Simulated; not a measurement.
# Na2AsKO4, r2SCAN with spin-orbit coupling: a self-consistent calculation at fixed positions

Program: an electronic-structure code (development build), plane waves with its own PAW datasets. The cell is a known structure type with other elements put in, then strained and with its atoms displaced. It was generated, and needn't be a real material.

## Input

Lengths are in Å, energies in eV and positions fractional. Keys for the starting density, mixing and convergence are left out.

```yaml
crystal:
  lattice:
    - [-3.015127, 2.897174, 3.692318]
    - [2.844315, -2.894859, 3.547998]
    - [3.114959, 2.994691, -3.690389]
  atoms:
    - { symbol: Na, position: [0.251845, 0.748111, 0.502521] }
    - { symbol: Na, position: [0.743702, 0.256659, 0.500708] }
    - { symbol: As, position: [0.999543, 0.994201, 0.989305] }
    - { symbol: K, position: [0.4969, 0.515092, 0.002308] }
    - { symbol: O, position: [0.043283, 0.693357, 0.000483] }
    - { symbol: O, position: [0.285613, 0.29398, 0.325564] }
    - { symbol: O, position: [0.700532, 0.033233, 0.99664] }
    - { symbol: O, position: [0.960683, 0.973568, 0.663007] }
kpoints:
  mp_grid: { grid: [4, 4, 4], shift: [0.5, 0.0, 0.5] }
magnetization:
  noncollinear: true
  spin_orbit: true
scf:
  occupations: { method: fermi_dirac }
hamiltonian:
  pseudopotentials: { kind: paw_fr }
  xc: r2scan
basis:
  ecutwfc: 500
```

## Result

- Free energy: -11659.3327 eV per cell, -1457.4166 eV per atom (its zero depends on the PAW datasets)
- Energy extrapolated to zero smearing: -11659.3327 eV per cell
- Valence electrons: 66
- k-points at the start of the run: 32
- Spin: spinor wavefunctions, with every site's spin moment under 0.01 μB

Electrons near each atom are the smooth valence density's integral over a sphere (radii in Å: Na 1.40, As 1.40, K 1.40, O 0.95). The spheres may overlap, only waves up to 11 Å⁻¹ are summed, and the values aren't ionic charges.

| Atom | Electrons |
|---|---|
| Na 1 | 8.34 |
| Na 2 | 8.35 |
| As 3 | 16.71 |
| K 4 | 7.83 |
| O 5 | 5.79 |
| O 6 | 5.82 |
| O 7 | 5.76 |
| O 8 | 5.76 |

Long-wave Fourier components of the smooth valence density, as its integral over the cell times exp(-iG·r), in electrons:

| h k l | d, Å | Re | Im |
|---|---|---|---|
| 1 0 -1 | 4.707 | 13.1 | -1.06 |
| 1 0 0 | 4.571 | 12.6 | -0.36 |
| 0 1 -1 | 4.563 | 12.5 | 0.04 |
| 0 1 0 | 4.493 | 12.2 | 0.69 |
| 0 0 1 | 4.259 | 8.65 | 0.74 |
| 1 -1 0 | 4.117 | 7.83 | 0.96 |
| 1 1 -1 | 3.617 | 0.63 | -0.77 |
| 1 -1 -1 | 2.976 | 18.7 | 0.39 |
| 1 -1 1 | 2.945 | 18.3 | 0.80 |
| 1 1 -2 | 2.802 | 26.9 | 12.5 |
| 2 0 -1 | 2.765 | 26.8 | -13.2 |
| 1 1 0 | 2.713 | 25.9 | 12.2 |
| 0 2 -1 | 2.673 | 25.6 | -13.8 |
| 1 0 -2 | 2.559 | 1.66 | 7.57 |

This state isn't known to be the ground state.
